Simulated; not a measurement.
# LuRh2In, PBE: a self-consistent calculation at fixed positions

Program: an electronic-structure code (development build), plane waves with its own PAW datasets. The system is an isolated atom, molecule or cluster in a periodic box.

## Input

Lengths are in Å, energies in eV and positions fractional. Keys for the starting density, mixing and convergence are left out.

```yaml
crystal:
  lattice:
    - [10.951838, 0.0, 0.0]
    - [0.0, 9.754201, 0.0]
    - [0.0, 0.0, 9.920395]
  atoms:
    - { symbol: Lu, position: [0.490492042, 0.363294441, 0.585997893] }
    - { symbol: Rh, position: [0.447645776, 0.636705559, 0.642791754] }
    - { symbol: Rh, position: [0.323566412, 0.380504595, 0.357208246] }
    - { symbol: In, position: [0.676433588, 0.615265631, 0.555737381] }
kpoints:
  mp_grid: { grid: [1, 1, 1], shift: [0.0, 0.0, 0.0] }
magnetization:
  spin_polarized: false
scf:
  occupations: { method: fermi_dirac }
  lower_state_search: "off"
hamiltonian:
  pseudopotentials: { kind: paw }
  xc: pbe
basis:
  ecutwfc: 420
```

## Result

- Free energy: -33126.7062 eV per cell, -8281.6765 eV per atom (its zero depends on the PAW datasets)
- Energy extrapolated to zero smearing: -33126.5492 eV per cell
- Valence electrons: 72
- k-points at the start of the run: 1
- Spin: not polarised

Electrons near each atom are the smooth valence density's integral over a sphere (radii in Å: Lu 1.40, Rh 1.40, In 1.40). The spheres may overlap, only waves up to 11 Å⁻¹ are summed, and the values aren't ionic charges.

| Atom | Electrons |
|---|---|
| Lu 1 | 22.75 |
| Rh 2 | 15.96 |
| Rh 3 | 15.82 |
| In 4 | 11.36 |

Long-wave Fourier components of the smooth valence density, as its integral over the cell times exp(-iG·r), in electrons:

| h k l | d, Å | Re | Im |
|---|---|---|---|
| 1 0 0 | 10.952 | -52.3 | -10.5 |
| 0 0 1 | 9.920 | -52.3 | 16.3 |
| 0 1 0 | 9.754 | -47.3 | -8.54 |
| 1 0 1 | 7.353 | 28.4 | -16.1 |
| 1 0 -1 | 7.353 | 48.0 | 23.0 |
| 1 1 0 | 7.284 | 20.1 | 14.0 |
| 1 -1 0 | 7.284 | 47.5 | -0.63 |
| 0 1 1 | 6.955 | 23.1 | -2.90 |
| 0 1 -1 | 6.955 | 45.7 | 16.6 |
| 1 1 1 | 5.871 | -2.37 | 9.97 |
| 1 1 -1 | 5.871 | -26.1 | -28.6 |
| 1 -1 1 | 5.871 | -32.6 | 10.4 |
| 1 -1 -1 | 5.871 | -37.7 | 0.40 |
| 2 0 0 | 5.476 | 18.0 | 14.9 |

This state isn't known to be the ground state.
